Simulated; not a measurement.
# Ba4OSb2, r2SCAN: a self-consistent calculation at fixed positions

Program: an electronic-structure code (development build), plane waves with its own PAW datasets. The cell matches entry 8104197 of the Crystallography Open Database, at 1.043 times its volume per atom.

## Input

Lengths are in Å, energies in eV and positions fractional. Keys for the starting density, mixing and convergence are left out.

```yaml
crystal:
  lattice:
    - [-2.59436507, 2.59436507, 9.10056208]
    - [2.59436507, -2.59436507, 9.10056208]
    - [2.59436507, 2.59436507, -9.10056208]
  atoms:
    - { symbol: Ba, position: [0.32751, 0.32751, 0.0] }
    - { symbol: Ba, position: [0.67249, 0.67249, 0.0] }
    - { symbol: O, position: [0.5, 0.5, 0.0] }
    - { symbol: Sb, position: [0.1368, 0.1368, 0.0] }
    - { symbol: Sb, position: [0.8632, 0.8632, 0.0] }
    - { symbol: Ba, position: [0.5, 0.0, 0.5] }
    - { symbol: Ba, position: [0.0, 0.5, 0.5] }
kpoints:
  mp_grid: { grid: [4, 4, 5], shift: [0.5, 0.5, 0.5] }
magnetization:
  spin_polarized: false
scf:
  occupations: { method: fermi_dirac }
  lower_state_search: "off"
hamiltonian:
  pseudopotentials: { kind: paw }
  xc: r2scan
basis:
  ecutwfc: 500
```

## Result

- Free energy: -37434.5201 eV per cell, -5347.7886 eV per atom (its zero depends on the PAW datasets)
- Energy extrapolated to zero smearing: -37434.5199 eV per cell
- Valence electrons: 76
- k-points at the start of the run: 26
- Spin: not polarised

Electrons near each atom are the smooth valence density's integral over a sphere (radii in Å: Ba 1.40, O 0.95, Sb 1.40). The spheres may overlap, only waves up to 11 Å⁻¹ are summed, and the values aren't ionic charges.

| Atom | Electrons |
|---|---|
| Ba 1 | 7.32 |
| Ba 2 | 7.32 |
| O 3 | 5.65 |
| Sb 4 | 13.21 |
| Sb 5 | 13.21 |
| Ba 6 | 7.43 |
| Ba 7 | 7.43 |

Long-wave Fourier components of the smooth valence density, as its integral over the cell times exp(-iG·r), in electrons:

| h k l | d, Å | Re | Im |
|---|---|---|---|
| 1 1 -1 | 9.101 | 9.37 | 0.00 |
| 0 1 0 | 4.990 | 4.53 | 0.00 |
| 0 1 -1 | 4.990 | 4.53 | 0.00 |
| 1 0 0 | 4.990 | 4.53 | 0.00 |
| 1 0 -1 | 4.990 | 4.53 | 0.00 |
| 2 2 -2 | 4.550 | -9.59 | 0.00 |
| 1 2 -2 | 3.943 | -13.8 | 0.00 |
| 1 2 -1 | 3.943 | -13.8 | 0.00 |
| 2 1 -2 | 3.943 | -13.8 | 0.00 |
| 2 1 -1 | 3.943 | -13.8 | 0.00 |
| 0 0 1 | 3.669 | 26.0 | 0.00 |
| 1 -1 0 | 3.669 | 26.0 | 0.00 |
| 0 2 -1 | 3.403 | -11.1 | 0.00 |
| 1 1 0 | 3.403 | -11.1 | 0.00 |

This state isn't known to be the ground state.
